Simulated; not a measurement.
# VLiO2, a composed functional: a self-consistent calculation at fixed positions

Program: an electronic-structure code (development build), plane waves with its own PAW datasets. The cell is a known structure type with other elements put in, at an estimated volume. It was generated, and needn't be a real material.

## Input

Lengths are in Å, energies in eV and positions fractional. Keys for the starting density, mixing and convergence are left out.

```yaml
crystal:
  lattice:
    - [3.02204, 0.0, 0.0]
    - [-1.51102, 2.617167, 0.0]
    - [-1.51102, 0.872389, 4.76989]
  atoms:
    - { symbol: V, position: [0.0, 0.0, 0.0], spin: 2.0 }
    - { symbol: Li, position: [0.5, 0.5, 0.5] }
    - { symbol: O, position: [0.25, 0.75, 0.75] }
    - { symbol: O, position: [0.75, 0.25, 0.25] }
kpoints:
  mp_grid: { grid: [7, 7, 4], shift: [0, 0, 0] }
magnetization:
  spin_polarized: true
scf:
  occupations: { method: fermi_dirac }
hamiltonian:
  pseudopotentials: { kind: paw }
  xc:
    exchange: pbe
    correlation: pbe
    exx: { coeff: 0.268, omega: 0.278 }
basis:
  ecutwfc: 420
```

## Result

- Free energy: -4254.8472 eV per cell, -1063.7118 eV per atom (its zero depends on the PAW datasets)
- Energy extrapolated to zero smearing: -4254.8472 eV per cell
- Valence electrons: 28
- k-points at the start of the run: 60
- Spin: collinear
- Total spin moment of the cell: about 2.0 μB

Electrons near each atom are the smooth valence density's integral over a sphere (radii in Å: V 1.40, Li 1.40, O 0.95). The spheres may overlap, only waves up to 11 Å⁻¹ are summed, and the values aren't ionic charges. The spin moments are the program's own, from other spheres that don't overlap.

| Atom | Electrons | Spin moment, μB |
|---|---|---|
| V 1 | 12.30 | 1.62 |
| Li 2 | 3.38 | 0.00 |
| O 3 | 5.73 | 0.01 |
| O 4 | 5.73 | 0.01 |

Long-wave Fourier components of the smooth valence density, as its integral over the cell times exp(-iG·r), in electrons:

| h k l | d, Å | Re | Im |
|---|---|---|---|
| 0 0 1 | 4.770 | 8.11 | 0.00 |
| 0 1 0 | 2.575 | 5.54 | 0.00 |
| 1 0 0 | 2.575 | 5.54 | 0.00 |
| 1 -1 -1 | 2.575 | 5.54 | 0.00 |
| 0 1 1 | 2.458 | 0.95 | 0.00 |
| 1 0 -1 | 2.458 | 0.95 | 0.00 |
| 1 -1 0 | 2.458 | 0.95 | 0.00 |
| 0 0 2 | 2.385 | 1.10 | 0.00 |
| 0 1 -1 | 2.112 | 14.2 | 0.00 |
| 1 0 1 | 2.112 | 14.2 | 0.00 |
| 1 -1 -2 | 2.112 | 14.2 | 0.00 |
| 0 1 2 | 1.931 | 4.07 | 0.00 |
| 1 0 -2 | 1.931 | 4.07 | 0.00 |
| 1 -1 1 | 1.931 | 4.07 | 0.00 |

This state isn't known to be the ground state.
